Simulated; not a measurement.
# S4Cu2Cr2, r2SCAN +U: a self-consistent calculation at fixed positions

Program: an electronic-structure code (development build), plane waves with its own PAW datasets. The cell matches entry 1525528 of the Crystallography Open Database, at 1.003 times its volume per atom.

## Input

Lengths are in Å, energies in eV and positions fractional. Keys for the starting density, mixing and convergence are left out.

```yaml
crystal:
  lattice:
    - [0.0, 2.01222942, 12.46904803]
    - [-1.74263628, -1.0061047, 12.46904803]
    - [1.74263628, -1.0061047, 12.46904803]
  atoms:
    - { symbol: S, position: [0.3675, 0.3675, 0.3675] }
    - { symbol: S, position: [0.8675, 0.8675, 0.8675] }
    - { symbol: S, position: [0.12895, 0.12895, 0.12895] }
    - { symbol: S, position: [0.62895, 0.62895, 0.62895] }
    - { symbol: Cu, position: [0.42585, 0.42585, 0.42585] }
    - { symbol: Cu, position: [0.92585, 0.92585, 0.92585] }
    - { symbol: Cr, position: [0.0, 0.0, 0.0] }
    - { symbol: Cr, position: [0.5, 0.5, 0.5] }
kpoints:
  mp_grid: { grid: [6, 6, 6], shift: [0.0, 0.0, 0.0] }
magnetization:
  spin_polarized: true
scf:
  occupations: { method: tetrahedron }
hamiltonian:
  pseudopotentials: { kind: paw }
  xc: r2scan
  hubbard:
    projectors: all-electron-ortho-atomic
    sites:
      - { species: Cr, l: d, u_eff: 1.61 }
      - { species: Cu, l: d, u_eff: 6.89 }
basis:
  ecutwfc: 500
```

## Result

- Free energy: -23654.3302 eV per cell, -2956.7913 eV per atom (its zero depends on the PAW datasets)
- Valence electrons: 90
- k-points at the start of the run: 112 (the crystal's symmetry wasn't imposed)
- Spin: collinear
- Total spin moment of the cell: about 0.0 μB

Electrons near each atom are the smooth valence density's integral over a sphere (radii in Å: S 1.32, Cu 1.40, Cr 1.40). The spheres may overlap, only waves up to 11 Å⁻¹ are summed, and the values aren't ionic charges. The spin moments are the program's own, from other spheres that don't overlap.

| Atom | Electrons | Spin moment, μB |
|---|---|---|
| S 1 | 5.56 | 0.11 |
| S 2 | 5.56 | -0.11 |
| S 3 | 5.57 | -0.06 |
| S 4 | 5.57 | 0.06 |
| Cu 5 | 18.63 | 0.01 |
| Cu 6 | 18.63 | -0.01 |
| Cr 7 | 13.34 | -2.85 |
| Cr 8 | 13.34 | 2.85 |

Long-wave Fourier components of the smooth valence density, as its integral over the cell times exp(-iG·r), in electrons:

| h k l | d, Å | Re | Im |
|---|---|---|---|
| 2 2 2 | 6.234 | -4.13 | 12.2 |
| 4 4 4 | 3.117 | 31.9 | -20.4 |
| 1 0 1 | 2.980 | 35.2 | 23.4 |
| 1 1 0 | 2.980 | 35.2 | 23.4 |
| 0 1 1 | 2.980 | 35.2 | 23.4 |
| 2 1 1 | 2.872 | 0.17 | 27.0 |
| 1 1 2 | 2.872 | 0.17 | 27.0 |
| 1 2 1 | 2.872 | 0.17 | 27.0 |
| 3 2 3 | 2.536 | 1.15 | -14.2 |
| 3 3 2 | 2.536 | 1.15 | -14.2 |
| 2 3 3 | 2.536 | 1.15 | -14.2 |
| 4 3 3 | 2.349 | 11.9 | -25.9 |
| 3 3 4 | 2.349 | 11.9 | -25.9 |
| 3 4 3 | 2.349 | 11.9 | -25.9 |

This state isn't known to be the ground state.
